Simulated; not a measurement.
# La2N2, r2SCAN: a self-consistent calculation at fixed positions

Program: an electronic-structure code (development build), plane waves with its own PAW datasets. The cell is a slab in vacuum. It was generated, and needn't be a real material.

## Input

Lengths are in Å, energies in eV and positions fractional. Keys for the starting density, mixing and convergence are left out.

```yaml
crystal:
  lattice:
    - [3.788078, 0.0, 0.0]
    - [1.851318, -3.29474, 0.0]
    - [0.0, 0.0, 16.764675]
  atoms:
    - { symbol: La, position: [0.086797, 0.077856, 0.047543] }
    - { symbol: La, position: [0.417123, 0.405774, 0.232698] }
    - { symbol: "N", position: [0.751204, 0.747314, 0.145384] }
    - { symbol: "N", position: [0.090697, 0.098623, 0.328186] }
kpoints:
  mp_grid: { grid: [5, 6, 1], shift: [0.5, 0.5, 0.0] }
magnetization:
  spin_polarized: false
scf:
  occupations: { method: fermi_dirac }
  lower_state_search: "off"
hamiltonian:
  pseudopotentials: { kind: paw }
  xc: r2scan
basis:
  ecutwfc: 500
```

## Result

- Free energy: -13298.6399 eV per cell, -3324.6600 eV per atom (its zero depends on the PAW datasets)
- Energy extrapolated to zero smearing: -13298.4994 eV per cell
- Valence electrons: 32
- k-points at the start of the run: 15
- Spin: not polarised

Electrons near each atom are the smooth valence density's integral over a sphere (radii in Å: La 1.40, N 1.02). The spheres may overlap, only waves up to 11 Å⁻¹ are summed, and the values aren't ionic charges.

| Atom | Electrons |
|---|---|
| La 1 | 8.18 |
| La 2 | 8.18 |
| N 3 | 4.69 |
| N 4 | 4.37 |

Long-wave Fourier components of the smooth valence density, as its integral over the cell times exp(-iG·r), in electrons:

| h k l | d, Å | Re | Im |
|---|---|---|---|
| 0 0 1 | 16.765 | 11.8 | -21.9 |
| 0 0 2 | 8.382 | -5.28 | -7.99 |
| 0 0 3 | 5.588 | 2.56 | -0.25 |
| 0 0 4 | 4.191 | 2.53 | -4.93 |
| 0 0 5 | 3.353 | -0.01 | -2.37 |
| 1 0 0 | 3.302 | 2.96 | -2.81 |
| 0 1 0 | 3.295 | 3.07 | -3.02 |
| 1 1 0 | 3.266 | 1.85 | -3.14 |
| 1 0 1 | 3.240 | 0.12 | 0.83 |
| 1 0 -1 | 3.240 | 3.48 | 0.69 |
| 0 1 1 | 3.233 | -0.09 | 1.02 |
| 0 1 -1 | 3.233 | 3.94 | 0.99 |
| 1 1 1 | 3.205 | -0.65 | -2.47 |
| 1 1 -1 | 3.205 | -0.43 | -0.78 |

This state isn't known to be the ground state.
